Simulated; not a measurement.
# Be2O2, PBE: a self-consistent calculation at fixed positions

Program: an electronic-structure code (development build), plane waves with its own PAW datasets. The cell is a slab in vacuum. It was generated, and needn't be a real material.

## Input

Lengths are in Å, energies in eV and positions fractional. Keys for the starting density, mixing and convergence are left out.

```yaml
crystal:
  lattice:
    - [4.443535, 0.0, 0.0]
    - [0.047207, 2.664379, 0.0]
    - [0.0, 0.0, 17.83525524]
  atoms:
    - { symbol: Be, position: [0.016479, 0.999521, 0.52341585] }
    - { symbol: Be, position: [0.504687, 0.479448, 0.47658415] }
    - { symbol: O, position: [0.395022, 0.978971, 0.51889755] }
    - { symbol: O, position: [0.882544, 0.514743, 0.478724] }
kpoints:
  mp_grid: { grid: [4, 7, 1], shift: [0.0, 0.5, 0.0] }
magnetization:
  spin_polarized: false
scf:
  occupations: { method: fermi_dirac }
  lower_state_search: "off"
hamiltonian:
  pseudopotentials: { kind: paw }
  xc: pbe
efield:
  axis: 3
  dipole_correction: true
basis:
  ecutwfc: 420
```

## Result

- Free energy: -1323.5414 eV per cell, -330.8853 eV per atom (its zero depends on the PAW datasets)
- Energy extrapolated to zero smearing: -1323.5414 eV per cell
- Valence electrons: 16
- k-points at the start of the run: 15
- Spin: not polarised

Electrons near each atom are the smooth valence density's integral over a sphere (radii in Å: Be 1.31, O 0.95). The spheres may overlap, only waves up to 11 Å⁻¹ are summed, and the values aren't ionic charges.

| Atom | Electrons |
|---|---|
| Be 1 | 3.31 |
| Be 2 | 3.67 |
| O 3 | 5.81 |
| O 4 | 5.77 |

Long-wave Fourier components of the smooth valence density, as its integral over the cell times exp(-iG·r), in electrons:

| h k l | d, Å | Re | Im |
|---|---|---|---|
| 0 0 1 | 17.835 | -15.6 | -0.09 |
| 0 0 2 | 8.918 | 14.6 | 0.18 |
| 0 0 3 | 5.945 | -13.1 | -0.24 |
| 0 0 4 | 4.459 | 11.3 | 0.28 |
| 1 0 0 | 4.443 | -0.27 | 0.27 |
| 1 0 1 | 4.311 | 1.20 | -1.18 |
| 1 0 -1 | 4.311 | -0.64 | 0.67 |
| 1 0 2 | 3.977 | -2.06 | 2.01 |
| 1 0 -2 | 3.977 | 1.48 | -1.55 |
| 0 0 5 | 3.567 | -9.35 | -0.30 |
| 1 0 3 | 3.559 | 2.77 | -2.69 |
| 1 0 -3 | 3.559 | -2.17 | 2.34 |
| 1 0 4 | 3.147 | -3.31 | 3.20 |
| 1 0 -4 | 3.147 | 2.67 | -2.97 |

This state isn't known to be the ground state.
